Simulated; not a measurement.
# Sb2P2O10, r2SCAN: a self-consistent calculation at fixed positions

Program: an electronic-structure code (development build), plane waves with its own PAW datasets. The cell is strained, with displaced atoms. It was generated, and needn't be a real material.

## Input

Lengths are in Å, energies in eV and positions fractional. Keys for the starting density, mixing and convergence are left out.

```yaml
crystal:
  lattice:
    - [3.264395, 3.921067, 0.009947]
    - [3.314619, -3.963526, -0.109591]
    - [3.074638, -0.113562, -6.192515]
  atoms:
    - { symbol: Sb, position: [0.017906, 0.012393, 0.986954] }
    - { symbol: Sb, position: [0.027116, 0.006432, 0.484177] }
    - { symbol: P, position: [0.302623, 0.660214, 0.749789] }
    - { symbol: P, position: [0.642846, 0.30016, 0.259995] }
    - { symbol: O, position: [0.854042, 0.294388, 0.353852] }
    - { symbol: O, position: [0.701671, 0.141694, 0.11056] }
    - { symbol: O, position: [0.152639, 0.696713, 0.612229] }
    - { symbol: O, position: [0.3105, 0.870802, 0.887659] }
    - { symbol: O, position: [0.584949, 0.740252, 0.609482] }
    - { symbol: O, position: [0.246539, 0.357208, 0.920858] }
    - { symbol: O, position: [0.358245, 0.224621, 0.428684] }
    - { symbol: O, position: [0.777107, 0.664888, 0.06763] }
    - { symbol: O, position: [0.91548, 0.097247, 0.752807] }
    - { symbol: O, position: [0.084324, 0.924376, 0.234409] }
kpoints:
  mp_grid: { grid: [4, 4, 3], shift: [0.5, 0.5, 0.0] }
magnetization:
  spin_polarized: false
scf:
  occupations: { method: fermi_dirac }
  lower_state_search: "off"
hamiltonian:
  pseudopotentials: { kind: paw }
  xc: r2scan
basis:
  ecutwfc: 500
```

## Result

- Free energy: -20195.4135 eV per cell, -1442.5295 eV per atom (its zero depends on the PAW datasets)
- Energy extrapolated to zero smearing: -20195.4135 eV per cell
- Valence electrons: 100
- k-points at the start of the run: 24
- Spin: not polarised

Electrons near each atom are the smooth valence density's integral over a sphere (radii in Å: Sb 1.40, P 1.39, O 0.95). The spheres may overlap, only waves up to 11 Å⁻¹ are summed, and the values aren't ionic charges.

| Atom | Electrons |
|---|---|
| Sb 1 | 15.63 |
| Sb 2 | 14.51 |
| P 3 | 10.98 |
| P 4 | 9.93 |
| O 5 | 6.17 |
| O 6 | 6.05 |
| O 7 | 6.25 |
| O 8 | 5.97 |
| O 9 | 6.12 |
| O 10 | 6.11 |
| O 11 | 6.21 |
| O 12 | 5.91 |
| O 13 | 5.92 |
| O 14 | 6.02 |

Long-wave Fourier components of the smooth valence density, as the integral over the cell of the density times exp(-iG·r), in electrons:

| h k l | d, Å | Re | Im |
|---|---|---|---|
| 0 0 1 | 6.143 | 2.24 | 0.64 |
| 0 1 1 | 4.705 | -11.5 | -1.84 |
| 1 0 0 | 4.702 | 24.7 | -5.00 |
| 0 1 0 | 4.691 | 27.7 | -1.97 |
| 1 0 1 | 4.589 | 14.5 | 0.79 |
| 1 -1 0 | 3.941 | 17.5 | -0.53 |
| 1 -1 -1 | 3.363 | 15.3 | 0.24 |
| 1 1 1 | 3.289 | -0.08 | 0.97 |
| 1 -1 1 | 3.272 | -12.0 | 0.84 |
| 1 0 -1 | 3.228 | -9.29 | 4.66 |
| 0 1 2 | 3.196 | 26.5 | 3.50 |
| 0 1 -1 | 3.183 | 12.6 | 1.63 |
| 1 0 2 | 3.120 | 21.4 | -1.65 |
| 0 0 2 | 3.072 | 15.3 | 1.92 |

This state isn't known to be the ground state.
